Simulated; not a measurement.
# Bi2Fe2O6, r2SCAN: a self-consistent calculation at fixed positions

Program: an electronic-structure code (development build), plane waves with its own PAW datasets. The cell matches entry 2102910 of the Crystallography Open Database, at 1.029 times its volume per atom.

## Input

Lengths are in Å, energies in eV and positions fractional. Keys for the starting density, mixing and convergence are left out.

```yaml
crystal:
  lattice:
    - [2.82090462, 1.62865258, 4.67906476]
    - [-2.82090462, 1.62865258, 4.67906476]
    - [0.0, -3.25730517, 4.67906476]
  atoms:
    - { symbol: Bi, position: [0.0, 0.0, 0.0] }
    - { symbol: Bi, position: [0.5, 0.5, 0.5] }
    - { symbol: Fe, position: [0.22067, 0.22067, 0.22067] }
    - { symbol: Fe, position: [0.72067, 0.72067, 0.72067] }
    - { symbol: O, position: [0.40026, 0.52246, 0.93496] }
    - { symbol: O, position: [0.93496, 0.40026, 0.52246] }
    - { symbol: O, position: [0.52246, 0.93496, 0.40026] }
    - { symbol: O, position: [0.43496, 0.02246, 0.90026] }
    - { symbol: O, position: [0.02246, 0.90026, 0.43496] }
    - { symbol: O, position: [0.90026, 0.43496, 0.02246] }
kpoints:
  mp_grid: { grid: [4, 4, 4], shift: [0.5, 0.5, 0.5] }
magnetization:
  spin_polarized: false
scf:
  occupations: { method: fermi_dirac }
  lower_state_search: "off"
hamiltonian:
  pseudopotentials: { kind: paw }
  xc: r2scan
basis:
  ecutwfc: 500
```

## Result

- Free energy: -37200.5281 eV per cell, -3720.0528 eV per atom (its zero depends on the PAW datasets)
- Energy extrapolated to zero smearing: -37200.3738 eV per cell
- Valence electrons: 98
- k-points at the start of the run: 10
- Spin: not polarised

Electrons near each atom are the smooth valence density's integral over a sphere (radii in Å: Bi 1.40, Fe 1.40, O 0.95). The spheres may overlap, only waves up to 11 Å⁻¹ are summed, and the values aren't ionic charges.

| Atom | Electrons |
|---|---|
| Bi 1 | 12.56 |
| Bi 2 | 12.56 |
| Fe 3 | 15.92 |
| Fe 4 | 15.92 |
| O 5 | 5.64 |
| O 6 | 5.64 |
| O 7 | 5.64 |
| O 8 | 5.64 |
| O 9 | 5.64 |
| O 10 | 5.64 |

Long-wave Fourier components of the smooth valence density, as its integral over the cell times exp(-iG·r), in electrons:

| h k l | d, Å | Re | Im |
|---|---|---|---|
| 1 1 0 | 4.010 | -10.2 | -16.0 |
| 0 1 1 | 4.010 | -10.2 | -16.0 |
| 1 0 1 | 4.010 | -10.2 | -16.0 |
| 1 2 1 | 2.850 | 26.6 | 8.61 |
| 1 1 2 | 2.850 | 26.6 | 8.61 |
| 2 1 1 | 2.850 | 26.6 | 8.61 |
| 0 1 -1 | 2.821 | 26.9 | 0.00 |
| 1 0 -1 | 2.821 | 26.9 | 0.00 |
| 1 -1 0 | 2.821 | 26.9 | 0.00 |
| 0 1 2 | 2.416 | -8.49 | 6.74 |
| 0 2 1 | 2.416 | 8.49 | -6.74 |
| 1 2 0 | 2.416 | -8.49 | 6.74 |
| 2 1 0 | 2.416 | 8.49 | -6.74 |
| 1 0 2 | 2.416 | 8.49 | -6.74 |

This state isn't known to be the ground state.
